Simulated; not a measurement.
# Yb4Sn2, a composed functional: a self-consistent calculation at fixed positions

Program: an electronic-structure code (development build), plane waves with its own PAW datasets. The cell is strained, with displaced atoms. It was generated, and needn't be a real material.

## Input

Lengths are in Å, energies in eV and positions fractional. Keys for the starting density, mixing and convergence are left out.

```yaml
crystal:
  lattice:
    - [2.777457, 4.75681, 0.044178]
    - [-2.628184, 4.670627, 0.001199]
    - [0.056518, 0.034452, 7.063275]
  atoms:
    - { symbol: Yb, position: [0.98331, 0.015826, 0.017533] }
    - { symbol: Yb, position: [0.977059, 0.017888, 0.500924] }
    - { symbol: Yb, position: [0.341844, 0.328983, 0.740827] }
    - { symbol: Yb, position: [0.680677, 0.654864, 0.264902] }
    - { symbol: Sn, position: [0.344379, 0.333351, 0.23861] }
    - { symbol: Sn, position: [0.635659, 0.638363, 0.743487] }
kpoints:
  mp_grid: { grid: [2, 2, 2], shift: [0, 0, 0] }
magnetization:
  spin_polarized: false
scf:
  occupations: { method: gaussian, width: 0.0734 }
hamiltonian:
  pseudopotentials: { kind: paw }
  xc: { exchange: pbe, correlation: pbe, exx: { coeff: 0.174 } }
basis:
  ecutwfc: 420
```

## Result

The hybrid ran on the mesh above. Its free energy and density were then corrected to a 4×4×3 mesh, by adding the change that a PBE run showed between the two meshes.

- Free energy: -67226.9349 eV per cell, -11204.4892 eV per atom (its zero depends on the PAW datasets)
- Valence electrons: 124
- k-points at the start of the run: 8
- Spin: not polarised

Electrons near each atom are the smooth valence density's integral over a sphere (radii in Å: Yb 1.40, Sn 1.40). The spheres may overlap, only waves up to 11 Å⁻¹ are summed, and the values aren't ionic charges.

| Atom | Electrons |
|---|---|
| Yb 1 | 22.06 |
| Yb 2 | 22.07 |
| Yb 3 | 22.13 |
| Yb 4 | 22.12 |
| Sn 5 | 12.31 |
| Sn 6 | 12.33 |

Long-wave Fourier components of the smooth valence density, as its integral over the cell times exp(-iG·r), in electrons:

| h k l | d, Å | Re | Im |
|---|---|---|---|
| 0 0 1 | 7.062 | -3.08 | -2.22 |
| 1 0 0 | 4.753 | 6.88 | 5.56 |
| 1 1 0 | 4.712 | 13.8 | 0.16 |
| 0 1 0 | 4.625 | 6.32 | -6.41 |
| 1 0 1 | 3.977 | 18.3 | -7.72 |
| 1 1 1 | 3.937 | -12.6 | 2.70 |
| 1 0 -1 | 3.910 | -15.9 | 2.99 |
| 1 1 -1 | 3.903 | 14.7 | -0.46 |
| 0 1 -1 | 3.885 | -14.1 | 0.64 |
| 0 1 1 | 3.853 | 16.8 | -2.97 |
| 0 0 2 | 3.531 | -18.5 | -4.95 |
| 1 0 2 | 2.860 | 52.0 | 0.67 |
| 1 1 2 | 2.838 | 56.2 | -2.92 |
| 0 1 -2 | 2.819 | 61.2 | 1.89 |

This state isn't known to be the ground state.
